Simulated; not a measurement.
# Co4N2, a composed functional: a self-consistent calculation at fixed positions

Program: an electronic-structure code (development build), plane waves with its own PAW datasets. The cell matches entry 1528414 of the Crystallography Open Database, at 1.000 times its volume per atom.

## Input

Lengths are in Å, energies in eV and positions fractional. Keys for the starting density, mixing and convergence are left out.

```yaml
crystal:
  lattice:
    - [2.853022, 0.0, 0.0]
    - [0.0, 4.604829, 0.0]
    - [0.0, 0.0, 4.343573]
  atoms:
    - { symbol: Co, position: [0.0, 0.325, 0.261] }
    - { symbol: Co, position: [0.5, 0.175, 0.761] }
    - { symbol: Co, position: [0.0, 0.675, 0.739] }
    - { symbol: Co, position: [0.5, 0.825, 0.239] }
    - { symbol: "N", position: [0.0, 0.0, 0.0] }
    - { symbol: "N", position: [0.5, 0.5, 0.5] }
kpoints:
  mp_grid: { grid: [6, 4, 4], shift: [0.0, 0.0, 0.0] }
magnetization:
  spin_polarized: false
scf:
  occupations: { method: fermi_dirac }
  lower_state_search: "off"
hamiltonian:
  pseudopotentials: { kind: paw }
  xc: { exchange: r2scan, correlation: pbesol }
basis:
  ecutwfc: 500
```

## Result

- Free energy: -21313.7566 eV per cell, -3552.2928 eV per atom (its zero depends on the PAW datasets)
- Energy extrapolated to zero smearing: -21313.6699 eV per cell
- Valence electrons: 78
- k-points at the start of the run: 36
- Spin: not polarised

Electrons near each atom are the smooth valence density's integral over a sphere (radii in Å: Co 1.39, N 1.02). The spheres may overlap, only waves up to 11 Å⁻¹ are summed, and the values aren't ionic charges.

| Atom | Electrons |
|---|---|
| Co 1 | 17.40 |
| Co 2 | 17.40 |
| Co 3 | 17.40 |
| Co 4 | 17.40 |
| N 5 | 5.14 |
| N 6 | 5.14 |

Long-wave Fourier components of the smooth valence density, as its integral over the cell times exp(-iG·r), in electrons:

| h k l | d, Å | Re | Im |
|---|---|---|---|
| 0 1 1 | 3.160 | 8.39 | 0.00 |
| 0 1 -1 | 3.160 | 8.39 | 0.00 |
| 1 1 0 | 2.425 | -14.7 | 0.00 |
| 1 -1 0 | 2.425 | -14.7 | 0.00 |
| 1 0 1 | 2.385 | 2.30 | 0.00 |
| 1 0 -1 | 2.385 | 2.30 | 0.00 |
| 0 2 0 | 2.302 | -20.1 | 0.00 |
| 0 0 2 | 2.172 | -36.0 | 0.00 |
| 1 1 1 | 2.118 | -35.8 | 0.00 |
| 1 1 -1 | 2.118 | 35.8 | 0.00 |
| 1 -1 1 | 2.118 | 35.8 | 0.00 |
| 1 -1 -1 | 2.118 | -35.8 | 0.00 |
| 0 2 1 | 2.034 | 31.4 | 0.00 |
| 0 2 -1 | 2.034 | -31.4 | 0.00 |

This state isn't known to be the ground state.
